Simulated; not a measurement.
# Ti4O6, PBE: a self-consistent calculation at fixed positions

Program: an electronic-structure code (development build), plane waves with its own PAW datasets. The cell is strained, with displaced atoms. It was generated, and needn't be a real material.

## Input

Lengths are in Å, energies in eV and positions fractional. Keys for the starting density, mixing and convergence are left out.

```yaml
crystal:
  lattice:
    - [5.53667244, 0.00449106, -0.03575728]
    - [3.03301371, 4.46515445, 0.00056596]
    - [3.00258732, 1.59947333, 4.19042338]
  atoms:
    - { symbol: Ti, position: [0.09988813, 0.09856123, 0.09904892] }
    - { symbol: Ti, position: [0.40018241, 0.39990668, 0.39903881] }
    - { symbol: Ti, position: [0.90125384, 0.89848635, 0.89995082] }
    - { symbol: Ti, position: [0.59786164, 0.5989838, 0.60536339] }
    - { symbol: O, position: [0.70728458, 0.79626873, 0.24822479] }
    - { symbol: O, position: [0.25010558, 0.70059986, 0.79431245] }
    - { symbol: O, position: [0.79770166, 0.25125743, 0.69888852] }
    - { symbol: O, position: [0.29890125, 0.20115096, 0.75125306] }
    - { symbol: O, position: [0.74721601, 0.30063307, 0.20115657] }
    - { symbol: O, position: [0.19664629, 0.75101239, 0.29934954] }
kpoints:
  mp_grid: { grid: [4, 4, 4], shift: [0.5, 0.5, 0.5] }
magnetization:
  spin_polarized: false
scf:
  occupations: { method: fermi_dirac }
  lower_state_search: "off"
hamiltonian:
  pseudopotentials: { kind: paw }
  xc: pbe
basis:
  ecutwfc: 420
```

## Result

- Free energy: -13384.2621 eV per cell, -1338.4262 eV per atom (its zero depends on the PAW datasets)
- Energy extrapolated to zero smearing: -13384.2217 eV per cell
- Valence electrons: 84
- k-points at the start of the run: 32
- Spin: not polarised

Electrons near each atom are the smooth valence density's integral over a sphere (radii in Å: Ti 1.40, O 0.95). The spheres may overlap, only waves up to 11 Å⁻¹ are summed, and the values aren't ionic charges.

| Atom | Electrons |
|---|---|
| Ti 1 | 15.83 |
| Ti 2 | 15.78 |
| Ti 3 | 15.83 |
| Ti 4 | 15.81 |
| O 5 | 6.40 |
| O 6 | 6.39 |
| O 7 | 6.48 |
| O 8 | 6.43 |
| O 9 | 6.35 |
| O 10 | 6.49 |

Long-wave Fourier components of the smooth valence density, as its integral over the cell times exp(-iG·r), in electrons:

| h k l | d, Å | Re | Im |
|---|---|---|---|
| 1 1 1 | 4.568 | 0.20 | -0.07 |
| 1 0 0 | 4.294 | 0.17 | -0.02 |
| 0 0 1 | 4.202 | 0.12 | 0.26 |
| 0 1 0 | 4.165 | -0.19 | 0.12 |
| 1 1 0 | 3.761 | 20.0 | 0.34 |
| 1 0 1 | 3.715 | 19.7 | -0.22 |
| 0 1 1 | 3.695 | 19.5 | -0.01 |
| 2 1 1 | 2.762 | -29.8 | 0.12 |
| 1 1 2 | 2.688 | -29.5 | -0.45 |
| 1 2 1 | 2.686 | -29.2 | -0.21 |
| 1 0 -1 | 2.588 | 17.2 | 0.46 |
| 1 -1 0 | 2.556 | 17.5 | -0.61 |
| 0 1 -1 | 2.538 | 17.2 | 0.22 |
| 2 2 1 | 2.353 | -0.06 | -0.10 |

This state isn't known to be the ground state.
